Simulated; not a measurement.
# As4Te6, a composed functional: a self-consistent calculation at fixed positions

Program: an electronic-structure code (development build), plane waves with its own PAW datasets. The cell is disordered. It was generated, and needn't be a real material.

## Input

Lengths are in Å, energies in eV and positions fractional. Keys for the starting density, mixing and convergence are left out.

```yaml
crystal:
  lattice:
    - [6.783212, 0.501689, -0.224459]
    - [-0.265473, 6.378586, -0.161846]
    - [-0.47288, 0.071674, 7.153227]
  atoms:
    - { symbol: As, position: [0.987226, 0.414167, 0.067422] }
    - { symbol: As, position: [0.368948, 0.195117, 0.157699] }
    - { symbol: As, position: [0.860353, 0.730993, 0.689912] }
    - { symbol: As, position: [0.597785, 0.326494, 0.858778] }
    - { symbol: Te, position: [0.655603, 0.5444, 0.318298] }
    - { symbol: Te, position: [0.509779, 0.799753, 0.943597] }
    - { symbol: Te, position: [0.276263, 0.481393, 0.547222] }
    - { symbol: Te, position: [0.405662, 0.965291, 0.526661] }
    - { symbol: Te, position: [0.931381, 0.926495, 0.202018] }
    - { symbol: Te, position: [0.903248, 0.198677, 0.587106] }
kpoints:
  mp_grid: { grid: [3, 3, 3], shift: [0.5, 0.0, 0.0] }
magnetization:
  spin_polarized: false
scf:
  occupations: { method: gaussian, width: 0.2591 }
  lower_state_search: "off"
hamiltonian:
  pseudopotentials: { kind: paw }
  xc: { exchange: slater, correlation: pbe }
basis:
  ecutwfc: 420
```

## Result

- Free energy: -59549.6367 eV per cell, -5954.9637 eV per atom (its zero depends on the PAW datasets)
- Energy extrapolated to zero smearing: -59549.5084 eV per cell
- Valence electrons: 156
- k-points at the start of the run: 14
- Spin: not polarised

Electrons near each atom are the smooth valence density's integral over a sphere (radii in Å: As 1.40, Te 1.40). The spheres may overlap, only waves up to 11 Å⁻¹ are summed, and the values aren't ionic charges.

| Atom | Electrons |
|---|---|
| As 1 | 13.50 |
| As 2 | 13.59 |
| As 3 | 13.48 |
| As 4 | 13.57 |
| Te 5 | 13.85 |
| Te 6 | 13.84 |
| Te 7 | 13.84 |
| Te 8 | 13.84 |
| Te 9 | 13.80 |
| Te 10 | 13.83 |

Long-wave Fourier components of the smooth valence density, as its integral over the cell times exp(-iG·r), in electrons:

| h k l | d, Å | Re | Im |
|---|---|---|---|
| 0 0 1 | 7.134 | -4.53 | -1.39 |
| 1 0 0 | 6.769 | -9.65 | 14.1 |
| 0 1 0 | 6.382 | -7.26 | -6.72 |
| 1 0 -1 | 5.169 | 1.71 | 12.3 |
| 0 1 -1 | 4.779 | 2.74 | -0.56 |
| 0 1 1 | 4.735 | -6.99 | -6.46 |
| 1 1 0 | 4.720 | -11.7 | -7.66 |
| 1 0 1 | 4.688 | -11.0 | 3.09 |
| 1 -1 0 | 4.571 | 8.56 | -3.79 |
| 1 1 -1 | 4.080 | -3.24 | -6.27 |
| 1 -1 -1 | 3.957 | 5.57 | 8.69 |
| 1 1 1 | 3.807 | -12.9 | 1.54 |
| 1 -1 1 | 3.750 | -11.5 | -22.9 |
| 0 0 2 | 3.567 | 8.71 | -25.0 |

This state isn't known to be the ground state.
